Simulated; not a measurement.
# C8K6Bi2, a composed functional: a self-consistent calculation at fixed positions

Program: an electronic-structure code (development build), plane waves with its own PAW datasets. The cell is a known structure type with other elements put in, then strained and with its atoms displaced. It was generated, and needn't be a real material.

## Input

Lengths are in Å, energies in eV and positions fractional. Keys for the starting density, mixing and convergence are left out.

```yaml
crystal:
  lattice:
    - [6.560513, 0.046883, 0.002759]
    - [-1.741507, 6.253012, 0.002661]
    - [-0.886866, -1.827384, 7.216389]
  atoms:
    - { symbol: C, position: [0.023945, 0.108336, 0.221082] }
    - { symbol: C, position: [0.990511, 0.924145, 0.770485] }
    - { symbol: K, position: [0.167432, 0.755118, 0.168967] }
    - { symbol: K, position: [0.815616, 0.220066, 0.82012] }
    - { symbol: C, position: [0.17639, 0.554483, 0.423753] }
    - { symbol: C, position: [0.835912, 0.464242, 0.569798] }
    - { symbol: C, position: [0.76286, 0.477832, 0.14196] }
    - { symbol: C, position: [0.230336, 0.513443, 0.861511] }
    - { symbol: Bi, position: [0.840276, 0.305932, 0.305532] }
    - { symbol: Bi, position: [0.152991, 0.712927, 0.687689] }
    - { symbol: K, position: [0.377989, 0.248003, 0.550613] }
    - { symbol: K, position: [0.63543, 0.765746, 0.453507] }
    - { symbol: C, position: [0.539962, 0.039339, 0.256883] }
    - { symbol: C, position: [0.426913, 0.91778, 0.736306] }
    - { symbol: K, position: [0.319456, 0.218264, 0.027477] }
    - { symbol: K, position: [0.678198, 0.779808, 0.965591] }
kpoints:
  mp_grid: { grid: [3, 3, 3], shift: [0.5, 0.0, 0.0] }
magnetization:
  spin_polarized: false
scf:
  occupations: { method: fermi_dirac }
  lower_state_search: "off"
hamiltonian:
  pseudopotentials: { kind: paw }
  xc: { exchange: r2scan, correlation: pbe }
basis:
  ecutwfc: 500
```

## Result

- Free energy: -36046.2294 eV per cell, -2252.8893 eV per atom (its zero depends on the PAW datasets)
- Energy extrapolated to zero smearing: -36045.9534 eV per cell
- Valence electrons: 116
- k-points at the start of the run: 14
- Spin: not polarised

Electrons near each atom are the smooth valence density's integral over a sphere (radii in Å: C 1.06, K 1.40, Bi 1.40). The spheres may overlap, only waves up to 11 Å⁻¹ are summed, and the values aren't ionic charges.

| Atom | Electrons |
|---|---|
| C 1 | 3.45 |
| C 2 | 3.53 |
| K 3 | 8.02 |
| K 4 | 8.00 |
| C 5 | 3.54 |
| C 6 | 3.61 |
| C 7 | 3.62 |
| C 8 | 3.42 |
| Bi 9 | 13.64 |
| Bi 10 | 13.77 |
| K 11 | 7.91 |
| K 12 | 7.93 |
| C 13 | 3.40 |
| C 14 | 3.70 |
| K 15 | 7.98 |
| K 16 | 7.96 |

Long-wave Fourier components of the smooth valence density, as its integral over the cell times exp(-iG·r), in electrons:

| h k l | d, Å | Re | Im |
|---|---|---|---|
| 0 0 1 | 7.218 | -2.92 | 0.42 |
| 1 0 0 | 6.226 | 8.31 | -0.08 |
| 0 1 0 | 6.076 | -3.06 | 1.03 |
| 0 1 -1 | 5.334 | 19.7 | -3.27 |
| 1 0 -1 | 5.208 | -11.0 | -0.28 |
| 1 -1 0 | 5.174 | -19.9 | -1.03 |
| 1 0 1 | 4.339 | 11.1 | -0.54 |
| 1 -1 1 | 4.322 | 8.89 | 2.07 |
| 0 1 1 | 4.173 | -4.66 | 1.33 |
| 1 -1 -1 | 4.098 | 7.72 | -0.48 |
| 1 1 -1 | 3.825 | 13.8 | -2.23 |
| 1 1 0 | 3.823 | 1.52 | -0.05 |
| 0 0 2 | 3.609 | -8.60 | -1.25 |
| 0 1 -2 | 3.501 | -13.6 | 0.57 |

This state isn't known to be the ground state.
